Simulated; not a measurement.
# Ga2Nb6, r2SCAN: a self-consistent calculation at fixed positions

Program: an electronic-structure code (development build), plane waves with its own PAW datasets. The cell is a known structure type with other elements put in, at an estimated volume. It was generated, and needn't be a real material.

## Input

Lengths are in Å, energies in eV and positions fractional. Keys for the starting density, mixing and convergence are left out.

```yaml
crystal:
  lattice:
    - [5.216026, 0.0, 0.0]
    - [0.0, 5.216026, 0.0]
    - [0.0, 0.0, 5.216026]
  atoms:
    - { symbol: Ga, position: [0.0, 0.0, 0.0] }
    - { symbol: Ga, position: [0.5, 0.5, 0.5] }
    - { symbol: Nb, position: [0.25, 0.0, 0.5] }
    - { symbol: Nb, position: [0.5, 0.75, 0.0] }
    - { symbol: Nb, position: [0.75, 0.0, 0.5] }
    - { symbol: Nb, position: [0.5, 0.25, 0.0] }
    - { symbol: Nb, position: [0.0, 0.5, 0.75] }
    - { symbol: Nb, position: [0.0, 0.5, 0.25] }
kpoints:
  mp_grid: { grid: [4, 4, 4], shift: [0.0, 0.0, 0.0] }
magnetization:
  spin_polarized: false
scf:
  occupations: { method: fermi_dirac, width: 0.0113 }
  lower_state_search: "off"
hamiltonian:
  pseudopotentials: { kind: paw }
  xc: r2scan
basis:
  ecutwfc: 500
```

## Result

- Free energy: -34964.1504 eV per cell, -4370.5188 eV per atom (its zero depends on the PAW datasets)
- Energy extrapolated to zero smearing: -34964.1476 eV per cell
- Valence electrons: 104
- k-points at the start of the run: 10
- Spin: not polarised

Electrons near each atom are the smooth valence density's integral over a sphere (radii in Å: Ga 1.40, Nb 1.40). The spheres may overlap, only waves up to 11 Å⁻¹ are summed, and the values aren't ionic charges.

| Atom | Electrons |
|---|---|
| Ga 1 | 12.27 |
| Ga 2 | 12.27 |
| Nb 3 | 11.38 |
| Nb 4 | 11.38 |
| Nb 5 | 11.38 |
| Nb 6 | 11.38 |
| Nb 7 | 11.38 |
| Nb 8 | 11.38 |

Long-wave Fourier components of the smooth valence density, as its integral over the cell times exp(-iG·r), in electrons:

| h k l | d, Å | Re | Im |
|---|---|---|---|
| 0 1 1 | 3.688 | 3.60 | 0.00 |
| 0 1 -1 | 3.688 | 3.60 | 0.00 |
| 1 0 1 | 3.688 | 3.60 | 0.00 |
| 1 0 -1 | 3.688 | 3.60 | 0.00 |
| 1 1 0 | 3.688 | 3.60 | 0.00 |
| 1 -1 0 | 3.688 | 3.60 | 0.00 |
| 0 0 2 | 2.608 | 28.1 | 0.00 |
| 0 2 0 | 2.608 | 28.1 | 0.00 |
| 2 0 0 | 2.608 | 28.1 | 0.00 |
| 0 1 2 | 2.333 | 19.2 | 0.00 |
| 0 1 -2 | 2.333 | 19.2 | 0.00 |
| 0 2 1 | 2.333 | -19.2 | 0.00 |
| 0 2 -1 | 2.333 | -19.2 | 0.00 |
| 1 0 2 | 2.333 | -19.2 | 0.00 |

This state isn't known to be the ground state.
